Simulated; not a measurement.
# CoDy2N2H4, PBE +U: a self-consistent calculation at fixed positions

Program: an electronic-structure code (development build), plane waves with its own PAW datasets. The cell is a known structure type with other elements put in, at an estimated volume. It was generated, and needn't be a real material.

## Input

Lengths are in Å, energies in eV and positions fractional. Keys for the starting density, mixing and convergence are left out.

```yaml
crystal:
  lattice:
    - [0.0, 3.45049694, 0.0]
    - [5.67860132, -1.72524897, 0.0]
    - [1.44994509, 0.0, -5.15387597]
  atoms:
    - { symbol: Co, position: [0.0, 0.0, 0.0] }
    - { symbol: Dy, position: [0.8812, 0.7624, 0.7537] }
    - { symbol: Dy, position: [0.1188, 0.2376, 0.2463] }
    - { symbol: "N", position: [0.6067, 0.2134, 0.7706] }
    - { symbol: "N", position: [0.3933, 0.7866, 0.2294] }
    - { symbol: H, position: [0.61, 0.22, 0.566] }
    - { symbol: H, position: [0.39, 0.78, 0.434] }
    - { symbol: H, position: [0.701, 0.402, 0.7762] }
    - { symbol: H, position: [0.299, 0.598, 0.2238] }
kpoints:
  mp_grid: { grid: [6, 4, 4], shift: [0.5, 0.0, 0.5] }
magnetization:
  spin_polarized: true
scf:
  occupations: { method: fermi_dirac }
hamiltonian:
  pseudopotentials: { kind: paw }
  xc: pbe
  hubbard:
    projectors: all-electron-ortho-atomic
    sites: [{ species: Dy, l: f, u_eff: 5.06 }]
basis:
  ecutwfc: 420
```

## Result

- Free energy: -27162.6369 eV per cell, -3018.0708 eV per atom (its zero depends on the PAW datasets)
- Energy extrapolated to zero smearing: -27162.5747 eV per cell
- Valence electrons: 71
- k-points at the start of the run: 48
- Spin: collinear
- Total spin moment of the cell: about 10.3 μB

Electrons near each atom are the smooth valence density's integral over a sphere (radii in Å: Co 1.39, Dy 1.40, N 1.02, H 0.66). The spheres may overlap, only waves up to 11 Å⁻¹ are summed, and the values aren't ionic charges. The spin moments are the program's own, from other spheres that don't overlap.

| Atom | Electrons | Spin moment, μB |
|---|---|---|
| Co 1 | 17.43 | -0.80 |
| Dy 2 | 18.16 | 4.89 |
| Dy 3 | 18.16 | 4.89 |
| N 4 | 5.05 | -0.01 |
| N 5 | 5.05 | -0.01 |
| H 6 | 0.89 | 0.00 |
| H 7 | 0.89 | 0.00 |
| H 8 | 0.91 | 0.00 |
| H 9 | 0.91 | 0.00 |

Long-wave Fourier components of the smooth valence density, as its integral over the cell times exp(-iG·r), in electrons:

| h k l | d, Å | Re | Im |
|---|---|---|---|
| 0 1 0 | 5.466 | 19.0 | 0.00 |
| 0 0 1 | 5.154 | 16.0 | 0.00 |
| 0 1 1 | 4.390 | -7.06 | 0.00 |
| 0 1 -1 | 3.327 | 31.5 | 0.00 |
| 1 -1 0 | 3.291 | 25.8 | 0.00 |
| 1 0 0 | 3.291 | 25.8 | 0.00 |
| 1 0 1 | 2.882 | -8.83 | 0.00 |
| 1 -1 -1 | 2.882 | -8.83 | 0.00 |
| 0 2 1 | 2.741 | 10.0 | 0.00 |
| 0 2 0 | 2.733 | -17.3 | 0.00 |
| 1 0 -1 | 2.676 | 33.0 | 0.00 |
| 1 -1 1 | 2.676 | 33.0 | 0.00 |
| 0 1 2 | 2.621 | 9.52 | 0.00 |
| 0 0 2 | 2.577 | -16.7 | 0.00 |

A later search on this cell and these settings reached a lower state, so the state above isn't the ground state. An open f shell has many self-consistent states, and a run often ends in a higher one.
